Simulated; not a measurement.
# NdNi2O4, a composed functional: a self-consistent calculation at fixed positions

Program: an electronic-structure code (development build), plane waves with its own PAW datasets. The cell is a known structure type with other elements put in, at an estimated volume. It was generated, and needn't be a real material.

## Input

Lengths are in Å, energies in eV and positions fractional. Keys for the starting density, mixing and convergence are left out.

```yaml
crystal:
  lattice:
    - [3.54873321, 0.0, 0.0]
    - [-1.77436711, 3.07329689, 0.0]
    - [0.0, -2.04886053, 8.69150906]
  atoms:
    - { symbol: Nd, position: [0.0, 0.0, 0.0] }
    - { symbol: Ni, position: [0.21518, 0.43036, 0.64554] }
    - { symbol: Ni, position: [0.78482, 0.56964, 0.35446] }
    - { symbol: O, position: [0.1281, 0.2562, 0.3843] }
    - { symbol: O, position: [0.8719, 0.7438, 0.6157] }
    - { symbol: O, position: [0.2926, 0.5852, 0.8778] }
    - { symbol: O, position: [0.7074, 0.4148, 0.1222] }
kpoints:
  mp_grid: { grid: [6, 6, 2], shift: [0.0, 0.0, 0.0] }
magnetization:
  spin_polarized: false
scf:
  occupations: { method: fermi_dirac }
  lower_state_search: "off"
hamiltonian:
  pseudopotentials: { kind: paw }
  xc: { exchange: b88, correlation: pbe }
basis:
  ecutwfc: 420
```

## Result

- Free energy: -21326.9821 eV per cell, -3046.7117 eV per atom (its zero depends on the PAW datasets)
- Energy extrapolated to zero smearing: -21326.6501 eV per cell
- Valence electrons: 74
- k-points at the start of the run: 26
- Spin: not polarised

Electrons near each atom are the smooth valence density's integral over a sphere (radii in Å: Nd 1.40, Ni 1.38, O 0.95). The spheres may overlap, only waves up to 11 Å⁻¹ are summed, and the values aren't ionic charges.

| Atom | Electrons |
|---|---|
| Nd 1 | 11.71 |
| Ni 2 | 17.45 |
| Ni 3 | 17.45 |
| O 4 | 5.50 |
| O 5 | 5.50 |
| O 6 | 5.67 |
| O 7 | 5.67 |

Long-wave Fourier components of the smooth valence density, as its integral over the cell times exp(-iG·r), in electrons:

| h k l | d, Å | Re | Im |
|---|---|---|---|
| 0 0 1 | 8.691 | -8.89 | 0.00 |
| 0 0 2 | 4.346 | 3.08 | 0.00 |
| 0 1 -1 | 3.052 | 16.4 | 0.00 |
| 1 0 0 | 3.052 | 16.4 | 0.00 |
| 1 -1 0 | 3.052 | 16.4 | 0.00 |
| 0 1 0 | 2.991 | -25.9 | 0.00 |
| 1 0 -1 | 2.991 | -25.9 | 0.00 |
| 1 -1 1 | 2.991 | -25.9 | 0.00 |
| 0 0 3 | 2.897 | 29.9 | 0.00 |
| 1 0 1 | 2.780 | 18.3 | 0.00 |
| 0 1 -2 | 2.780 | 18.3 | 0.00 |
| 1 -1 -1 | 2.780 | 18.3 | 0.00 |
| 1 0 -2 | 2.648 | 14.8 | 0.00 |
| 1 -1 2 | 2.648 | 14.8 | 0.00 |

This state isn't known to be the ground state.
